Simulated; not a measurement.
# Hf2Rh2, PBE: a self-consistent calculation at fixed positions

Program: an electronic-structure code (development build), plane waves with its own PAW datasets. The cell is a crystal's, with a point defect. It was generated, and needn't be a real material.

## Input

Lengths are in Å, energies in eV and positions fractional. Keys for the starting density, mixing and convergence are left out.

```yaml
crystal:
  lattice:
    - [6.316951, -0.158459, 0.036376]
    - [-0.079229, 3.40644, -0.049626]
    - [0.018188, -0.049626, 3.280059]
  atoms:
    - { symbol: Hf, position: [0.259623, 0.519414, 0.49096] }
    - { symbol: Rh, position: [0.77922, 0.468231, 0.498143] }
    - { symbol: Hf, position: [0.987635, 0.930249, 0.031449] }
    - { symbol: Rh, position: [0.49326, 0.021526, 0.998534] }
kpoints:
  mp_grid: { grid: [3, 5, 6], shift: [0.5, 0.0, 0.5] }
magnetization:
  spin_polarized: false
scf:
  occupations: { method: fermi_dirac }
  lower_state_search: "off"
hamiltonian:
  pseudopotentials: { kind: paw }
  xc: pbe
basis:
  ecutwfc: 420
```

## Result

- Free energy: -44249.9301 eV per cell, -11062.4825 eV per atom (its zero depends on the PAW datasets)
- Energy extrapolated to zero smearing: -44249.8678 eV per cell
- Valence electrons: 86
- k-points at the start of the run: 45
- Spin: not polarised

Electrons near each atom are the smooth valence density's integral over a sphere (radii in Å: Hf 1.40, Rh 1.40). The spheres may overlap, only waves up to 11 Å⁻¹ are summed, and the values aren't ionic charges.

| Atom | Electrons |
|---|---|
| Hf 1 | 24.20 |
| Rh 2 | 16.33 |
| Hf 3 | 24.32 |
| Rh 4 | 16.21 |

Long-wave Fourier components of the smooth valence density, as its integral over the cell times exp(-iG·r), in electrons:

| h k l | d, Å | Re | Im |
|---|---|---|---|
| 1 0 0 | 6.311 | 9.53 | -7.26 |
| 0 1 0 | 3.402 | -1.50 | 6.36 |
| 0 0 1 | 3.279 | -0.32 | -4.70 |
| 2 0 0 | 3.156 | 0.66 | 10.1 |
| 1 -1 0 | 3.057 | 0.59 | -0.70 |
| 1 1 0 | 2.937 | 7.64 | 15.7 |
| 1 0 1 | 2.922 | 4.73 | 4.13 |
| 1 0 -1 | 2.897 | 5.86 | 10.9 |
| 0 1 -1 | 2.396 | 42.8 | 6.44 |
| 2 -1 0 | 2.371 | 43.6 | -6.70 |
| 0 1 1 | 2.327 | 44.1 | 3.15 |
| 2 0 1 | 2.285 | 43.5 | -3.53 |
| 1 -1 1 | 2.272 | 8.51 | -15.2 |
| 2 0 -1 | 2.262 | 41.9 | 0.00 |

This state isn't known to be the ground state.
